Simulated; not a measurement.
# TiRb2Cl6, r2SCAN: a self-consistent calculation at fixed positions

Program: an electronic-structure code (development build), plane waves with its own PAW datasets. The cell is strained, with displaced atoms. It was generated, and needn't be a real material.

## Input

Lengths are in Å, energies in eV and positions fractional. Keys for the starting density, mixing and convergence are left out.

```yaml
crystal:
  lattice:
    - [-0.077002, 4.656256, 4.76162]
    - [4.845898, -0.120157, 4.804775]
    - [4.86238, 4.715893, -0.136639]
  atoms:
    - { symbol: Ti, position: [0.97807, 0.971216, 0.050149] }
    - { symbol: Rb, position: [0.244884, 0.242121, 0.253317] }
    - { symbol: Rb, position: [0.760761, 0.75967, 0.717523] }
    - { symbol: Cl, position: [0.767336, 0.234376, 0.219503] }
    - { symbol: Cl, position: [0.228151, 0.764496, 0.261318] }
    - { symbol: Cl, position: [0.271102, 0.755993, 0.741216] }
    - { symbol: Cl, position: [0.760954, 0.228566, 0.737274] }
    - { symbol: Cl, position: [0.250538, 0.230905, 0.738852] }
    - { symbol: Cl, position: [0.781818, 0.756181, 0.244005] }
kpoints:
  mp_grid: { grid: [3, 3, 3], shift: [0.0, 0.0, 0.5] }
magnetization:
  spin_polarized: false
scf:
  occupations: { method: gaussian, width: 0.0279 }
  lower_state_search: "off"
hamiltonian:
  pseudopotentials: { kind: paw }
  xc: r2scan
basis:
  ecutwfc: 500
```

## Result

- Free energy: -15578.8070 eV per cell, -1730.9786 eV per atom (its zero depends on the PAW datasets)
- Energy extrapolated to zero smearing: -15578.8070 eV per cell
- Valence electrons: 72
- k-points at the start of the run: 14
- Spin: not polarised

Electrons near each atom are the smooth valence density's integral over a sphere (radii in Å: Ti 1.40, Rb 1.40, Cl 1.28). The spheres may overlap, only waves up to 11 Å⁻¹ are summed, and the values aren't ionic charges.

| Atom | Electrons |
|---|---|
| Ti 1 | 11.53 |
| Rb 2 | 7.46 |
| Rb 3 | 7.47 |
| Cl 4 | 6.33 |
| Cl 5 | 6.31 |
| Cl 6 | 6.23 |
| Cl 7 | 6.23 |
| Cl 8 | 6.24 |
| Cl 9 | 6.43 |

Long-wave Fourier components of the smooth valence density, as its integral over the cell times exp(-iG·r), in electrons:

| h k l | d, Å | Re | Im |
|---|---|---|---|
| 0 0 1 | 5.657 | 7.61 | -2.66 |
| 0 1 0 | 5.634 | 13.6 | 1.69 |
| 1 0 0 | 5.562 | 12.7 | 1.04 |
| 1 1 1 | 5.447 | 12.9 | 0.04 |
| 0 1 1 | 4.892 | 7.45 | -2.73 |
| 1 1 0 | 4.848 | 7.26 | 3.57 |
| 1 0 1 | 4.743 | 7.23 | -3.51 |
| 1 0 -1 | 3.478 | 8.53 | 6.08 |
| 0 1 -1 | 3.456 | 8.08 | 2.11 |
| 1 -1 0 | 3.428 | 9.43 | -0.45 |
| 1 2 1 | 3.410 | 9.39 | 1.95 |
| 1 1 2 | 3.383 | 8.75 | -2.34 |
| 2 1 1 | 3.329 | 9.25 | 0.94 |
| 1 1 -1 | 2.963 | 5.74 | 4.23 |

This state isn't known to be the ground state.
